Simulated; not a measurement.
# FeGa6Gd2, a composed functional: a self-consistent calculation at fixed positions

Program: an electronic-structure code (development build), plane waves with its own PAW datasets. The cell is a known structure type with other elements put in, then strained and with its atoms displaced. It was generated, and needn't be a real material.

## Input

Lengths are in Å, energies in eV and positions fractional. Keys for the starting density, mixing and convergence are left out.

```yaml
crystal:
  lattice:
    - [-0.043556, 4.335265, 4.245342]
    - [4.262366, -0.060304, 4.26209]
    - [4.25293, 4.342576, -0.050868]
  atoms:
    - { symbol: Fe, position: [0.500367, 0.4902, 0.4979] }
    - { symbol: Ga, position: [0.778112, 0.214474, 0.222958] }
    - { symbol: Ga, position: [0.217861, 0.781316, 0.204422] }
    - { symbol: Ga, position: [0.220714, 0.773057, 0.779449] }
    - { symbol: Ga, position: [0.770762, 0.227422, 0.785705] }
    - { symbol: Ga, position: [0.20992, 0.232297, 0.784467] }
    - { symbol: Ga, position: [0.778753, 0.780759, 0.216977] }
    - { symbol: Gd, position: [0.248381, 0.249014, 0.252084] }
    - { symbol: Gd, position: [0.746056, 0.746299, 0.748423] }
kpoints:
  mp_grid: { grid: [4, 4, 4], shift: [0.5, 0.0, 0.5] }
magnetization:
  spin_polarized: false
scf:
  occupations: { method: fermi_dirac, width: 0.1095 }
  lower_state_search: "off"
hamiltonian:
  pseudopotentials: { kind: paw }
  xc: { exchange: { b88: 0.48, rpbe: 0.52 }, correlation: pbesol }
basis:
  ecutwfc: 420
```

## Result

- Free energy: -45987.8571 eV per cell, -5109.7619 eV per atom (its zero depends on the PAW datasets)
- Energy extrapolated to zero smearing: -45986.9172 eV per cell
- Valence electrons: 130
- k-points at the start of the run: 32
- Spin: not polarised

Electrons near each atom are the smooth valence density's integral over a sphere (radii in Å: Fe 1.40, Ga 1.40, Gd 1.40). The spheres may overlap, only waves up to 11 Å⁻¹ are summed, and the values aren't ionic charges.

| Atom | Electrons |
|---|---|
| Fe 1 | 15.86 |
| Ga 2 | 12.31 |
| Ga 3 | 12.26 |
| Ga 4 | 12.24 |
| Ga 5 | 12.23 |
| Ga 6 | 12.28 |
| Ga 7 | 12.27 |
| Gd 8 | 15.97 |
| Gd 9 | 15.97 |

Long-wave Fourier components of the smooth valence density, as its integral over the cell times exp(-iG·r), in electrons:

| h k l | d, Å | Re | Im |
|---|---|---|---|
| 0 1 0 | 5.008 | -3.09 | -0.96 |
| 0 0 1 | 4.994 | -0.13 | -0.07 |
| 1 0 0 | 4.983 | -1.82 | 0.35 |
| 1 1 1 | 4.916 | -0.19 | -0.67 |
| 1 0 1 | 4.368 | 9.85 | -1.01 |
| 0 1 1 | 4.279 | 9.21 | -0.86 |
| 1 1 0 | 4.279 | 9.40 | 1.14 |
| 0 1 -1 | 3.081 | 17.5 | 3.41 |
| 1 -1 0 | 3.076 | 16.8 | 0.23 |
| 1 1 2 | 3.038 | 17.9 | -0.26 |
| 1 0 -1 | 3.038 | 17.2 | -0.56 |
| 2 1 1 | 3.033 | 17.2 | 0.85 |
| 1 2 1 | 3.013 | 16.3 | 2.34 |
| 1 -1 1 | 2.643 | -14.5 | -0.29 |

This state isn't known to be the ground state.
